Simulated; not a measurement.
# CdO, r2SCAN with spin-orbit coupling: a self-consistent calculation at fixed positions

Program: an electronic-structure code (development build), plane waves with its own PAW datasets. The cell matches entry 1011003 of the Crystallography Open Database, at 1.011 times its volume per atom.

## Input

Lengths are in Å, energies in eV and positions fractional. Keys for the starting density, mixing and convergence are left out.

```yaml
crystal:
  lattice:
    - [0.0, 2.358354, 2.358354]
    - [2.358354, 0.0, 2.358354]
    - [2.358354, 2.358354, 0.0]
  atoms:
    - { symbol: Cd, position: [0.0, 0.0, 0.0] }
    - { symbol: O, position: [0.5, 0.5, 0.5] }
kpoints:
  mp_grid: { grid: [7, 7, 7], shift: [0.0, 0.0, 0.0] }
magnetization:
  noncollinear: true
  spin_orbit: true
scf:
  occupations: { method: fermi_dirac }
hamiltonian:
  pseudopotentials: { kind: paw_fr }
  xc: r2scan
basis:
  ecutwfc: 500
```

## Result

- Free energy: -8828.5668 eV per cell, -4414.2834 eV per atom (its zero depends on the PAW datasets)
- Energy extrapolated to zero smearing: -8828.5653 eV per cell
- Valence electrons: 26
- k-points at the start of the run: 20
- Spin: spinor wavefunctions, with every site's spin moment under 0.01 μB

Electrons near each atom are the smooth valence density's integral over a sphere (radii in Å: Cd 1.40, O 0.95). The spheres may overlap, only waves up to 11 Å⁻¹ are summed, and the values aren't ionic charges.

| Atom | Electrons |
|---|---|
| Cd 1 | 18.68 |
| O 2 | 5.63 |

Long-wave Fourier components of the smooth valence density, as its integral over the cell times exp(-iG·r), in electrons:

| h k l | d, Å | Re | Im |
|---|---|---|---|
| 0 0 1 | 2.723 | 8.37 | 0.00 |
| 0 1 0 | 2.723 | 8.37 | 0.00 |
| 1 0 0 | 2.723 | 8.37 | 0.00 |
| 1 1 1 | 2.723 | 8.37 | 0.00 |
| 0 1 1 | 2.358 | 14.9 | 0.00 |
| 1 0 1 | 2.358 | 14.9 | 0.00 |
| 1 1 0 | 2.358 | 14.9 | 0.00 |
| 0 1 -1 | 1.668 | 9.39 | 0.00 |
| 1 0 -1 | 1.668 | 9.39 | 0.00 |
| 1 1 2 | 1.668 | 9.39 | 0.00 |
| 1 2 1 | 1.668 | 9.39 | 0.00 |
| 1 -1 0 | 1.668 | 9.39 | 0.00 |
| 2 1 1 | 1.668 | 9.39 | 0.00 |
| 0 1 2 | 1.422 | 3.76 | 0.00 |

This state isn't known to be the ground state.
